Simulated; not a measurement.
# FeO6MoBa2, r2SCAN: a self-consistent calculation at fixed positions

Program: an electronic-structure code (development build), plane waves with its own PAW datasets. The cell is a known structure type with other elements put in, then strained and with its atoms displaced. It was generated, and needn't be a real material.

## Input

Lengths are in Å, energies in eV and positions fractional. Keys for the starting density, mixing and convergence are left out.

```yaml
crystal:
  lattice:
    - [-0.127132, 4.010208, 3.929092]
    - [3.935598, 0.020799, 3.781161]
    - [4.110392, 4.037071, -0.153995]
  atoms:
    - { symbol: Fe, position: [0.000785, 0.994408, 0.004012], spin: 4.0 }
    - { symbol: O, position: [0.740539, 0.261259, 0.261607] }
    - { symbol: O, position: [0.260347, 0.734455, 0.272088] }
    - { symbol: O, position: [0.262826, 0.738315, 0.735993] }
    - { symbol: O, position: [0.728363, 0.263773, 0.737091] }
    - { symbol: O, position: [0.268899, 0.266679, 0.736197] }
    - { symbol: O, position: [0.743766, 0.735274, 0.256369] }
    - { symbol: Mo, position: [0.507514, 0.49831, 0.494495], spin: 2.0 }
    - { symbol: Ba, position: [0.251223, 0.256795, 0.245774] }
    - { symbol: Ba, position: [0.749207, 0.746321, 0.74988] }
kpoints:
  mp_grid: { grid: [4, 4, 4], shift: [0.0, 0.0, 0.5] }
magnetization:
  spin_polarized: true
scf:
  occupations: { method: fermi_dirac }
hamiltonian:
  pseudopotentials: { kind: paw }
  xc: r2scan
total_charge: 2
basis:
  ecutwfc: 500
```

## Result

- Free energy: -24826.2142 eV per cell, -2482.6214 eV per atom (its zero depends on the PAW datasets)
- Energy extrapolated to zero smearing: -24826.1409 eV per cell
- Valence electrons: 84
- k-points at the start of the run: 32
- Spin: collinear
- Total spin moment of the cell: about 5.4 μB

Electrons near each atom are the smooth valence density's integral over a sphere (radii in Å: Fe 1.40, O 0.95, Mo 1.40, Ba 1.40). The spheres may overlap, only waves up to 11 Å⁻¹ are summed, and the values aren't ionic charges. The spin moments are the program's own, from other spheres that don't overlap.

| Atom | Electrons | Spin moment, μB |
|---|---|---|
| Fe 1 | 15.06 | 3.88 |
| O 2 | 5.67 | 0.19 |
| O 3 | 5.69 | 0.18 |
| O 4 | 5.63 | 0.32 |
| O 5 | 5.70 | 0.16 |
| O 6 | 5.69 | 0.21 |
| O 7 | 5.72 | 0.16 |
| Mo 8 | 13.87 | -0.02 |
| Ba 9 | 7.34 | 0.00 |
| Ba 10 | 7.33 | 0.00 |

Long-wave Fourier components of the smooth valence density, as its integral over the cell times exp(-iG·r), in electrons:

| h k l | d, Å | Re | Im |
|---|---|---|---|
| 0 0 1 | 4.764 | 0.40 | -0.70 |
| 1 0 0 | 4.723 | 0.23 | 0.44 |
| 1 1 1 | 4.526 | 0.01 | 0.09 |
| 0 1 0 | 4.496 | -0.12 | 0.36 |
| 0 1 1 | 4.078 | 21.9 | 0.37 |
| 1 0 1 | 4.013 | 21.9 | -0.90 |
| 1 1 0 | 3.924 | 21.9 | 0.95 |
| 1 0 -1 | 2.940 | 16.1 | 0.81 |
| 1 1 2 | 2.877 | 15.9 | 0.22 |
| 1 -1 0 | 2.844 | 15.5 | -1.25 |
| 0 1 -1 | 2.807 | 15.3 | 0.26 |
| 2 1 1 | 2.804 | 15.4 | -0.31 |
| 1 2 1 | 2.727 | 14.7 | 0.84 |
| 0 1 2 | 2.508 | 4.54 | -0.56 |

This state isn't known to be the ground state.
